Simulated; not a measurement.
# ONC2H7, r2SCAN: a self-consistent calculation at fixed positions

Program: an electronic-structure code (development build), plane waves with its own PAW datasets. The system is an isolated atom, molecule or cluster in a periodic box.

## Input

Lengths are in Å, energies in eV and positions fractional. Keys for the starting density, mixing and convergence are left out.

```yaml
crystal:
  lattice:
    - [11.696244, 0.0, 0.0]
    - [0.0, 12.322337, 0.0]
    - [0.0, 0.0, 12.19219]
  atoms:
    - { symbol: O, position: [0.612712844, 0.588037419, 0.432993164] }
    - { symbol: "N", position: [0.528649427, 0.513963636, 0.389254683] }
    - { symbol: C, position: [0.499505516, 0.435615369, 0.481523265] }
    - { symbol: C, position: [0.451235002, 0.486372553, 0.575025037] }
    - { symbol: H, position: [0.612063954, 0.632390751, 0.371533343] }
    - { symbol: H, position: [0.461262832, 0.558064579, 0.388049778] }
    - { symbol: H, position: [0.452322531, 0.367609249, 0.445606256] }
    - { symbol: H, position: [0.588951275, 0.402788601, 0.510791625] }
    - { symbol: H, position: [0.511963836, 0.531546929, 0.627338666] }
    - { symbol: H, position: [0.387287156, 0.546197952, 0.540473407] }
    - { symbol: H, position: [0.398644236, 0.429087136, 0.628466657] }
kpoints:
  mp_grid: { grid: [1, 1, 1], shift: [0.0, 0.0, 0.0] }
magnetization:
  spin_polarized: false
scf:
  occupations: { method: fermi_dirac }
  lower_state_search: "off"
hamiltonian:
  pseudopotentials: { kind: paw }
  xc: r2scan
basis:
  ecutwfc: 500
```

## Result

- Free energy: -1566.6848 eV per cell, -142.4259 eV per atom (its zero depends on the PAW datasets)
- Energy extrapolated to zero smearing: -1566.6848 eV per cell
- Valence electrons: 26
- k-points at the start of the run: 1
- Spin: not polarised

Electrons near each atom are the smooth valence density's integral over a sphere (radii in Å: O 0.95, N 1.02, C 1.06, H 0.66). The spheres may overlap, only waves up to 11 Å⁻¹ are summed, and the values aren't ionic charges.

| Atom | Electrons |
|---|---|
| O 1 | 5.97 |
| N 2 | 5.46 |
| C 3 | 4.72 |
| C 4 | 4.70 |
| H 5 | 1.18 |
| H 6 | 1.12 |
| H 7 | 0.88 |
| H 8 | 0.79 |
| H 9 | 0.86 |
| H 10 | 0.84 |
| H 11 | 0.82 |

Long-wave Fourier components of the smooth valence density, as its integral over the cell times exp(-iG·r), in electrons:

| h k l | d, Å | Re | Im |
|---|---|---|---|
| 0 1 0 | 12.322 | -23.1 | 1.46 |
| 0 0 1 | 12.192 | -22.0 | -4.15 |
| 1 0 0 | 11.696 | -22.7 | 3.14 |
| 0 1 1 | 8.667 | 21.4 | 2.45 |
| 0 1 -1 | 8.667 | 17.5 | -4.49 |
| 1 1 0 | 8.483 | 17.8 | -3.10 |
| 1 -1 0 | 8.483 | 22.8 | -1.75 |
| 1 0 1 | 8.440 | 22.4 | 0.80 |
| 1 0 -1 | 8.440 | 15.8 | -6.26 |
| 1 1 1 | 6.963 | -19.3 | 0.42 |
| 1 1 -1 | 6.963 | -10.6 | 4.48 |
| 1 -1 1 | 6.963 | -20.5 | -2.17 |
| 1 -1 -1 | 6.963 | -17.7 | 5.71 |
| 0 2 0 | 6.161 | 16.0 | -2.44 |

This state isn't known to be the ground state.
